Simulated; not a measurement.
# Cr2K2P4S14, r2SCAN: a self-consistent calculation at fixed positions

Program: an electronic-structure code (development build), plane waves with its own PAW datasets. The cell is a crystal's, with a point defect. It was generated, and needn't be a real material.

## Input

Lengths are in Å, energies in eV and positions fractional. Keys for the starting density, mixing and convergence are left out.

```yaml
crystal:
  lattice:
    - [4.634602, 4.963112, 0.084054]
    - [3.486408, -4.680219, 6.3403]
    - [4.952169, -4.508123, -6.024477]
  atoms:
    - { symbol: Cr, position: [0.515639, 0.749154, 0.737644], spin: 3.0 }
    - { symbol: Cr, position: [0.508308, 0.248613, 0.245691], spin: -3.0 }
    - { symbol: K, position: [0.119008, 0.698646, 0.183876] }
    - { symbol: K, position: [0.076884, 0.203291, 0.693124] }
    - { symbol: P, position: [0.030803, 0.719295, 0.657443] }
    - { symbol: P, position: [0.037006, 0.206782, 0.121847] }
    - { symbol: S, position: [0.652393, 0.940831, 0.004876] }
    - { symbol: P, position: [0.648193, 0.436862, 0.509595] }
    - { symbol: S, position: [0.801842, 0.853705, 0.625354] }
    - { symbol: S, position: [0.810603, 0.336314, 0.126225] }
    - { symbol: S, position: [0.529175, 0.969942, 0.202658] }
    - { symbol: S, position: [0.533158, 0.474555, 0.722497] }
    - { symbol: S, position: [0.537969, 0.521318, 0.329531] }
    - { symbol: S, position: [0.496939, 0.011028, 0.8195] }
    - { symbol: S, position: [0.14812, 0.648248, 0.844547] }
    - { symbol: P, position: [0.142409, 0.144714, 0.334112] }
    - { symbol: S, position: [0.317482, 0.831424, 0.527284] }
    - { symbol: S, position: [0.306291, 0.329647, 0.059015] }
    - { symbol: S, position: [0.624432, 0.70845, 0.965981] }
    - { symbol: S, position: [0.593211, 0.187078, 0.477415] }
    - { symbol: S, position: [0.99633, 0.499813, 0.508698] }
    - { symbol: S, position: [0.95159, 0.008341, 0.019047] }
kpoints:
  mp_grid: { grid: [3, 2, 2], shift: [0.0, 0.0, 0.5] }
magnetization:
  spin_polarized: true
scf:
  occupations: { method: gaussian, width: 0.0214 }
hamiltonian:
  pseudopotentials: { kind: paw }
  xc: r2scan
basis:
  ecutwfc: 500
```

## Result

- Free energy: -25575.8226 eV per cell, -1162.5374 eV per atom (its zero depends on the PAW datasets)
- Energy extrapolated to zero smearing: -25575.8226 eV per cell
- Valence electrons: 150
- k-points at the start of the run: 6
- Spin: collinear
- Total spin moment of the cell: about 0.0 μB

Electrons near each atom are the smooth valence density's integral over a sphere (radii in Å: Cr 1.40, K 1.40, P 1.39, S 1.32). The spheres may overlap, only waves up to 11 Å⁻¹ are summed, and the values aren't ionic charges. The spin moments are the program's own, from other spheres that don't overlap.

| Atom | Electrons | Spin moment, μB |
|---|---|---|
| Cr 1 | 13.51 | 2.50 |
| Cr 2 | 13.49 | -2.59 |
| K 3 | 7.80 | 0.00 |
| K 4 | 7.80 | 0.00 |
| P 5 | 5.02 | 0.01 |
| P 6 | 5.68 | -0.03 |
| S 7 | 6.08 | -0.08 |
| P 8 | 5.17 | -0.01 |
| S 9 | 5.47 | -0.01 |
| S 10 | 5.55 | 0.01 |
| S 11 | 5.47 | 0.01 |
| S 12 | 5.39 | -0.02 |
| S 13 | 5.53 | 0.01 |
| S 14 | 5.36 | -0.09 |
| S 15 | 5.46 | -0.01 |
| P 16 | 4.41 | 0.28 |
| S 17 | 5.19 | -0.02 |
| S 18 | 5.47 | -0.01 |
| S 19 | 5.53 | -0.04 |
| S 20 | 5.42 | 0.02 |
| S 21 | 5.23 | 0.00 |
| S 22 | 5.73 | -0.07 |

Long-wave Fourier components of the smooth valence density, as the integral over the cell of the density times exp(-iG·r), in electrons:

| h k l | d, Å | Re | Im |
|---|---|---|---|
| 0 0 1 | 9.008 | 2.20 | 0.77 |
| 0 1 0 | 8.563 | 1.77 | 1.09 |
| 1 0 0 | 6.749 | -23.0 | 2.51 |
| 0 1 1 | 6.213 | -21.2 | 2.15 |
| 0 1 -1 | 6.199 | 39.7 | 0.21 |
| 1 -1 0 | 5.614 | -2.04 | 3.81 |
| 1 0 1 | 5.405 | 0.13 | 1.76 |
| 1 0 -1 | 5.397 | 3.07 | -0.62 |
| 1 1 0 | 5.034 | -0.98 | 0.91 |
| 1 -1 -1 | 4.765 | 28.3 | 4.89 |
| 1 -1 1 | 4.764 | -21.0 | 20.2 |
| 0 0 2 | 4.504 | -18.9 | -19.2 |
| 1 1 1 | 4.399 | 15.7 | -0.42 |
| 1 1 -1 | 4.390 | -25.7 | 11.0 |

This state isn't known to be the ground state.
